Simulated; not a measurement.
# O4Sr8, r2SCAN: a self-consistent calculation at fixed positions

Program: an electronic-structure code (development build), plane waves with its own PAW datasets. The cell is a slab in vacuum. It was generated, and needn't be a real material.

## Input

Lengths are in Å, energies in eV and positions fractional. Keys for the starting density, mixing and convergence are left out.

```yaml
crystal:
  lattice:
    - [4.7524, 0.0, 0.0]
    - [-0.066551, 9.039082, 0.0]
    - [0.0, 0.0, 24.03310794]
  atoms:
    - { symbol: O, position: [0.265399, 0.385593, 0.39636323] }
    - { symbol: O, position: [0.742567, 0.889739, 0.38689698] }
    - { symbol: O, position: [0.244064, 0.128206, 0.55813694] }
    - { symbol: O, position: [0.726482, 0.609134, 0.54668756] }
    - { symbol: Sr, position: [0.232712, 0.691421, 0.64632123] }
    - { symbol: Sr, position: [0.751596, 0.177298, 0.46115994] }
    - { symbol: Sr, position: [0.247598, 0.828858, 0.47419063] }
    - { symbol: Sr, position: [0.754921, 0.330912, 0.62547034] }
    - { symbol: Sr, position: [0.25035, 0.059027, 0.35367877] }
    - { symbol: Sr, position: [0.753011, 0.569815, 0.41785844] }
    - { symbol: Sr, position: [0.231724, 0.442028, 0.52299908] }
    - { symbol: Sr, position: [0.727362, 0.93728, 0.59208772] }
kpoints:
  mp_grid: { grid: [4, 2, 1], shift: [0.5, 0.5, 0.0] }
magnetization:
  spin_polarized: false
scf:
  occupations: { method: fermi_dirac, width: 0.0115 }
  lower_state_search: "off"
hamiltonian:
  pseudopotentials: { kind: paw }
  xc: r2scan
efield:
  axis: 3
  dipole_correction: true
basis:
  ecutwfc: 500
```

## Result

- Free energy: -30711.9204 eV per cell, -2559.3267 eV per atom (its zero depends on the PAW datasets)
- Energy extrapolated to zero smearing: -30711.9139 eV per cell
- Valence electrons: 104
- k-points at the start of the run: 4
- Spin: not polarised

Electrons near each atom are the smooth valence density's integral over a sphere (radii in Å: O 0.95, Sr 1.40). The spheres may overlap, only waves up to 11 Å⁻¹ are summed, and the values aren't ionic charges.

| Atom | Electrons |
|---|---|
| O 1 | 5.41 |
| O 2 | 5.44 |
| O 3 | 5.42 |
| O 4 | 5.44 |
| Sr 5 | 7.97 |
| Sr 6 | 7.98 |
| Sr 7 | 8.00 |
| Sr 8 | 7.94 |
| Sr 9 | 7.93 |
| Sr 10 | 7.94 |
| Sr 11 | 8.02 |
| Sr 12 | 7.99 |

Long-wave Fourier components of the smooth valence density, as its integral over the cell times exp(-iG·r), in electrons:

| h k l | d, Å | Re | Im |
|---|---|---|---|
| 0 0 1 | 24.033 | -85.3 | 1.30 |
| 0 0 2 | 12.017 | 41.6 | -0.83 |
| 0 1 0 | 9.039 | 0.33 | 0.52 |
| 0 1 1 | 8.460 | -2.24 | -6.42 |
| 0 1 -1 | 8.460 | 4.26 | 6.59 |
| 0 0 3 | 8.011 | 0.22 | -0.93 |
| 0 1 2 | 7.224 | -1.09 | 4.93 |
| 0 1 -2 | 7.224 | -6.34 | -7.36 |
| 0 0 4 | 6.008 | -20.6 | 1.74 |
| 0 1 3 | 5.995 | 6.71 | 2.44 |
| 0 1 -3 | 5.995 | 3.72 | 0.73 |
| 0 1 4 | 5.004 | -9.31 | -8.19 |
| 0 1 -4 | 5.004 | 0.81 | 6.90 |
| 0 0 5 | 4.807 | 18.2 | -0.08 |

This state isn't known to be the ground state.
